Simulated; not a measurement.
# SeO2Gd2, a composed functional: a self-consistent calculation at fixed positions

Program: an electronic-structure code (development build), plane waves with its own PAW datasets. The cell is strained, with displaced atoms. It was generated, and needn't be a real material.

## Input

Lengths are in Å, energies in eV and positions fractional. Keys for the starting density, mixing and convergence are left out.

```yaml
crystal:
  lattice:
    - [3.889014, -0.003251, -0.006861]
    - [-1.947322, 3.370215, 0.002459]
    - [-0.012141, -0.001985, 6.863624]
  atoms:
    - { symbol: Se, position: [0.973579, 0.996872, 0.011678], spin: 0.0 }
    - { symbol: O, position: [0.34422, 0.639219, 0.638102], spin: 0.0 }
    - { symbol: O, position: [0.686695, 0.331292, 0.38219], spin: 0.0 }
    - { symbol: Gd, position: [0.34196, 0.660907, 0.291035], spin: 7.0 }
    - { symbol: Gd, position: [0.648454, 0.351379, 0.701018], spin: 7.0 }
kpoints:
  mp_grid: { grid: [3, 3, 2], shift: [0, 0, 0] }
magnetization:
  spin_polarized: true
scf:
  occupations: { method: fermi_dirac, width: 0.0262 }
  lower_state_search: full
hamiltonian:
  pseudopotentials: { kind: paw }
  xc:
    exchange: pbe
    correlation: pbe
    exx: { coeff: 0.148, omega: 0.263 }
basis:
  ecutwfc: 420
```

## Result

The hybrid ran on the mesh above. Its free energy and density were then corrected to a 5×5×3 mesh, by adding the change that a PBE run showed between the two meshes.

- Free energy: -25282.2778 eV per cell, -5056.4556 eV per atom (its zero depends on the PAW datasets)
- Valence electrons: 64
- k-points at the start of the run: 10
- Spin: collinear
- Total spin moment of the cell: about 0.0 μB

Electrons near each atom are the smooth valence density's integral over a sphere (radii in Å: Se 1.40, O 0.95, Gd 1.40). The spheres may overlap, only waves up to 11 Å⁻¹ are summed, and the values aren't ionic charges. The spin moments are the program's own, from other spheres that don't overlap.

| Atom | Electrons | Spin moment, μB |
|---|---|---|
| Se 1 | 15.20 | 0.00 |
| O 2 | 5.77 | -0.01 |
| O 3 | 5.75 | 0.01 |
| Gd 4 | 15.73 | -6.85 |
| Gd 5 | 15.92 | 6.72 |

Long-wave Fourier components of the smooth valence density, as its integral over the cell times exp(-iG·r), in electrons:

| h k l | d, Å | Re | Im |
|---|---|---|---|
| 0 0 1 | 6.864 | -1.90 | -0.79 |
| 0 0 2 | 3.432 | -8.05 | -2.70 |
| 1 -1 0 | 3.371 | -0.93 | 2.03 |
| 0 1 0 | 3.369 | -6.70 | 0.18 |
| 1 0 0 | 3.366 | -6.13 | 2.04 |
| 1 -1 -1 | 3.029 | 2.87 | 0.56 |
| 1 0 -1 | 3.026 | 27.9 | 2.82 |
| 0 1 -1 | 3.025 | 6.70 | 3.34 |
| 0 1 1 | 3.023 | 29.2 | -0.93 |
| 1 -1 1 | 3.022 | 28.9 | 3.46 |
| 1 0 1 | 3.018 | 6.63 | -1.16 |
| 1 -1 -2 | 2.408 | 15.6 | 3.37 |
| 1 0 -2 | 2.407 | 16.3 | 3.01 |
| 0 1 -2 | 2.405 | 18.4 | -1.15 |

This state isn't known to be the ground state.
